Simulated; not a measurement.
# Nd4Sn2Zn10, a composed functional: a self-consistent calculation at fixed positions

Program: an electronic-structure code (development build), plane waves with its own PAW datasets. The cell is strained, with displaced atoms. It was generated, and needn't be a real material.

## Input

Lengths are in Å, energies in eV and positions fractional. Keys for the starting density, mixing and convergence are left out.

```yaml
crystal:
  lattice:
    - [4.559547, 0.005798, -0.003207]
    - [2.269017, -8.438808, -0.01362]
    - [0.006535, -0.013197, -9.252399]
  atoms:
    - { symbol: Nd, position: [0.807138, 0.405908, 0.753729] }
    - { symbol: Nd, position: [0.207498, 0.593256, 0.238355] }
    - { symbol: Nd, position: [0.020045, 0.996825, 0.002938] }
    - { symbol: Nd, position: [0.005904, 0.006434, 0.505623] }
    - { symbol: Sn, position: [0.444775, 0.103279, 0.745677] }
    - { symbol: Sn, position: [0.550017, 0.891625, 0.240884] }
    - { symbol: Zn, position: [0.183182, 0.632729, 0.883869] }
    - { symbol: Zn, position: [0.820251, 0.366512, 0.398503] }
    - { symbol: Zn, position: [0.80756, 0.376922, 0.10987] }
    - { symbol: Zn, position: [0.180367, 0.631797, 0.608073] }
    - { symbol: Zn, position: [0.34589, 0.30835, 0.994444] }
    - { symbol: Zn, position: [0.662814, 0.680668, 0.476928] }
    - { symbol: Zn, position: [0.675602, 0.692052, 0.019933] }
    - { symbol: Zn, position: [0.360048, 0.308305, 0.515791] }
    - { symbol: Zn, position: [0.607856, 0.789379, 0.748619] }
    - { symbol: Zn, position: [0.390109, 0.198177, 0.248347] }
kpoints:
  mp_grid: { grid: [4, 2, 2], shift: [0.5, 0.5, 0.0] }
magnetization:
  spin_polarized: false
scf:
  occupations: { method: fermi_dirac }
  lower_state_search: "off"
hamiltonian:
  pseudopotentials: { kind: paw }
  xc: { exchange: { b88: 0.4, rpw86: 0.6 }, correlation: pbe }
basis:
  ecutwfc: 420
```

## Result

- Free energy: -75036.2726 eV per cell, -4689.7670 eV per atom (its zero depends on the PAW datasets)
- Energy extrapolated to zero smearing: -75034.9896 eV per cell
- Valence electrons: 204
- k-points at the start of the run: 8
- Spin: not polarised

Electrons near each atom are the smooth valence density's integral over a sphere (radii in Å: Nd 1.40, Sn 1.40, Zn 1.40). The spheres may overlap, only waves up to 11 Å⁻¹ are summed, and the values aren't ionic charges.

| Atom | Electrons |
|---|---|
| Nd 1 | 11.45 |
| Nd 2 | 11.47 |
| Nd 3 | 11.44 |
| Nd 4 | 11.45 |
| Sn 5 | 12.39 |
| Sn 6 | 12.41 |
| Zn 7 | 11.26 |
| Zn 8 | 11.29 |
| Zn 9 | 11.29 |
| Zn 10 | 11.26 |
| Zn 11 | 11.30 |
| Zn 12 | 11.28 |
| Zn 13 | 11.33 |
| Zn 14 | 11.32 |
| Zn 15 | 11.21 |
| Zn 16 | 11.26 |

Long-wave Fourier components of the smooth valence density, as its integral over the cell times exp(-iG·r), in electrons:

| h k l | d, Å | Re | Im |
|---|---|---|---|
| 0 0 1 | 9.252 | 0.98 | -0.58 |
| 0 1 0 | 8.442 | -17.2 | 0.37 |
| 0 1 1 | 6.245 | -9.12 | 2.21 |
| 0 1 -1 | 6.227 | 9.49 | 2.08 |
| 0 0 2 | 4.626 | 5.88 | -5.28 |
| 1 0 0 | 4.405 | -16.6 | -0.52 |
| 1 1 0 | 4.399 | -19.8 | -2.11 |
| 0 2 0 | 4.221 | -17.3 | -2.39 |
| 0 1 2 | 4.062 | -8.63 | -3.32 |
| 0 1 -2 | 4.052 | -8.60 | -1.33 |
| 1 0 1 | 3.978 | 3.67 | 0.94 |
| 1 1 1 | 3.976 | -6.55 | 1.24 |
| 1 0 -1 | 3.976 | -3.14 | -3.00 |
| 1 1 -1 | 3.970 | 2.62 | -0.42 |

This state isn't known to be the ground state.
